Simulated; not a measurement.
# Co2Ag2F10Te, PBEsol: a self-consistent calculation at fixed positions

Program: an electronic-structure code (development build), plane waves with its own PAW datasets. The cell is a crystal's, with a point defect. It was generated, and needn't be a real material.

## Input

Lengths are in Å, energies in eV and positions fractional. Keys for the starting density, mixing and convergence are left out.

```yaml
crystal:
  lattice:
    - [3.918857, 3.973283, -0.121258]
    - [3.853977, -3.911414, 0.002942]
    - [3.633898, 0.138252, -7.288286]
  atoms:
    - { symbol: Co, position: [0.002376, 0.994567, 0.001334] }
    - { symbol: Co, position: [0.996966, 0.998433, 0.500188] }
    - { symbol: Ag, position: [0.49796, 0.491973, 0.004872] }
    - { symbol: Ag, position: [0.507588, 0.497847, 0.49688] }
    - { symbol: F, position: [0.962036, 0.037638, 0.751291] }
    - { symbol: F, position: [0.04041, 0.954819, 0.25337] }
    - { symbol: F, position: [0.30551, 0.279804, 0.379749] }
    - { symbol: F, position: [0.718225, 0.694106, 0.124518] }
    - { symbol: F, position: [0.691904, 0.71993, 0.626528] }
    - { symbol: F, position: [0.284638, 0.31005, 0.870202] }
    - { symbol: F, position: [0.203869, 0.732861, 0.55494] }
    - { symbol: F, position: [0.267303, 0.793224, 0.948017] }
    - { symbol: F, position: [0.795943, 0.266903, 0.449428] }
    - { symbol: F, position: [0.730926, 0.212702, 0.048722] }
    - { symbol: Te, position: [0.535146, 0.020076, 0.288199] }
kpoints:
  mp_grid: { grid: [4, 4, 3], shift: [0.0, 0.0, 0.0] }
magnetization:
  spin_polarized: false
scf:
  occupations: { method: fermi_dirac }
  lower_state_search: "off"
hamiltonian:
  pseudopotentials: { kind: paw }
  xc: pbesol
basis:
  ecutwfc: 420
```

## Result

- Free energy: -40125.5900 eV per cell, -2675.0393 eV per atom (its zero depends on the PAW datasets)
- Energy extrapolated to zero smearing: -40125.4323 eV per cell
- Valence electrons: 158
- k-points at the start of the run: 26
- Spin: not polarised

Electrons near each atom are the smooth valence density's integral over a sphere (radii in Å: Co 1.39, Ag 1.40, F 0.96, Te 1.40). The spheres may overlap, only waves up to 11 Å⁻¹ are summed, and the values aren't ionic charges.

| Atom | Electrons |
|---|---|
| Co 1 | 16.81 |
| Co 2 | 16.89 |
| Ag 3 | 17.98 |
| Ag 4 | 18.00 |
| F 5 | 6.62 |
| F 6 | 6.63 |
| F 7 | 6.69 |
| F 8 | 6.63 |
| F 9 | 6.61 |
| F 10 | 6.60 |
| F 11 | 6.67 |
| F 12 | 6.66 |
| F 13 | 6.68 |
| F 14 | 6.84 |
| Te 15 | 14.24 |

Long-wave Fourier components of the smooth valence density, as its integral over the cell times exp(-iG·r), in electrons:

| h k l | d, Å | Re | Im |
|---|---|---|---|
| 0 0 1 | 7.230 | -3.61 | -13.8 |
| 1 0 1 | 5.220 | 7.49 | 10.5 |
| 1 0 0 | 5.194 | -7.31 | 3.18 |
| 0 1 0 | 5.192 | 17.4 | -1.42 |
| 0 1 1 | 5.071 | -6.60 | -11.0 |
| 1 -1 0 | 3.941 | 56.5 | -1.38 |
| 1 1 1 | 3.886 | 5.96 | 9.75 |
| 0 1 -1 | 3.687 | 5.81 | 10.1 |
| 1 0 2 | 3.661 | 19.4 | -5.69 |
| 1 0 -1 | 3.635 | -8.13 | -12.4 |
| 0 0 2 | 3.615 | 52.3 | 4.69 |
| 0 1 2 | 3.559 | 3.03 | 5.53 |
| 1 -1 1 | 3.505 | -4.00 | 8.42 |
| 1 1 0 | 3.452 | 57.5 | 4.59 |

This state isn't known to be the ground state.
